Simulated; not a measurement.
# Pd2InEr, r2SCAN: a self-consistent calculation at fixed positions

Program: an electronic-structure code (development build), plane waves with its own PAW datasets. The cell is a known structure type with other elements put in, at an estimated volume. It was generated, and needn't be a real material.

## Input

Lengths are in Å, energies in eV and positions fractional. Keys for the starting density, mixing and convergence are left out.

```yaml
crystal:
  lattice:
    - [0.0, 3.365742, 3.365742]
    - [3.365742, 0.0, 3.365742]
    - [3.365742, 3.365742, 0.0]
  atoms:
    - { symbol: Pd, position: [0.25, 0.25, 0.25] }
    - { symbol: Pd, position: [0.75, 0.75, 0.75] }
    - { symbol: In, position: [0.0, 0.0, 0.0] }
    - { symbol: Er, position: [0.5, 0.5, 0.5] }
kpoints:
  mp_grid: { grid: [5, 5, 5], shift: [0.0, 0.0, 0.0] }
magnetization:
  spin_polarized: false
scf:
  occupations: { method: cold, width: 0.1335 }
hamiltonian:
  pseudopotentials: { kind: paw }
  xc: r2scan
basis:
  ecutwfc: 500
```

## Result

- Free energy: -31682.8995 eV per cell, -7920.7249 eV per atom (its zero depends on the PAW datasets)
- Energy extrapolated to zero smearing: -31682.8814 eV per cell
- Valence electrons: 71
- k-points at the start of the run: 63 (the crystal's symmetry wasn't imposed)
- Spin: not polarised

Electrons near each atom are the smooth valence density's integral over a sphere (radii in Å: Pd 1.40, In 1.40, Er 1.40). The spheres may overlap, only waves up to 11 Å⁻¹ are summed, and the values aren't ionic charges.

| Atom | Electrons |
|---|---|
| Pd 1 | 17.34 |
| Pd 2 | 17.34 |
| In 3 | 11.53 |
| Er 4 | 20.06 |

Long-wave Fourier components of the smooth valence density, as its integral over the cell times exp(-iG·r), in electrons:

| h k l | d, Å | Re | Im |
|---|---|---|---|
| 0 1 0 | 3.886 | -7.57 | 0.00 |
| 1 0 0 | 3.886 | -7.58 | 0.00 |
| 0 0 1 | 3.886 | -7.57 | 0.00 |
| 1 1 1 | 3.886 | -7.58 | 0.00 |
| 1 1 0 | 3.366 | -1.56 | 0.00 |
| 0 1 1 | 3.366 | -1.57 | 0.00 |
| 1 0 1 | 3.366 | -1.56 | 0.00 |
| 1 -1 0 | 2.380 | 36.8 | 0.00 |
| 0 1 -1 | 2.380 | 36.8 | 0.00 |
| 1 0 -1 | 2.380 | 36.8 | 0.00 |
| 1 2 1 | 2.380 | 36.8 | 0.00 |
| 2 1 1 | 2.380 | 36.8 | 0.00 |
| 1 1 2 | 2.380 | 36.8 | 0.00 |
| 0 2 1 | 2.030 | -5.59 | 0.00 |

This state isn't known to be the ground state.
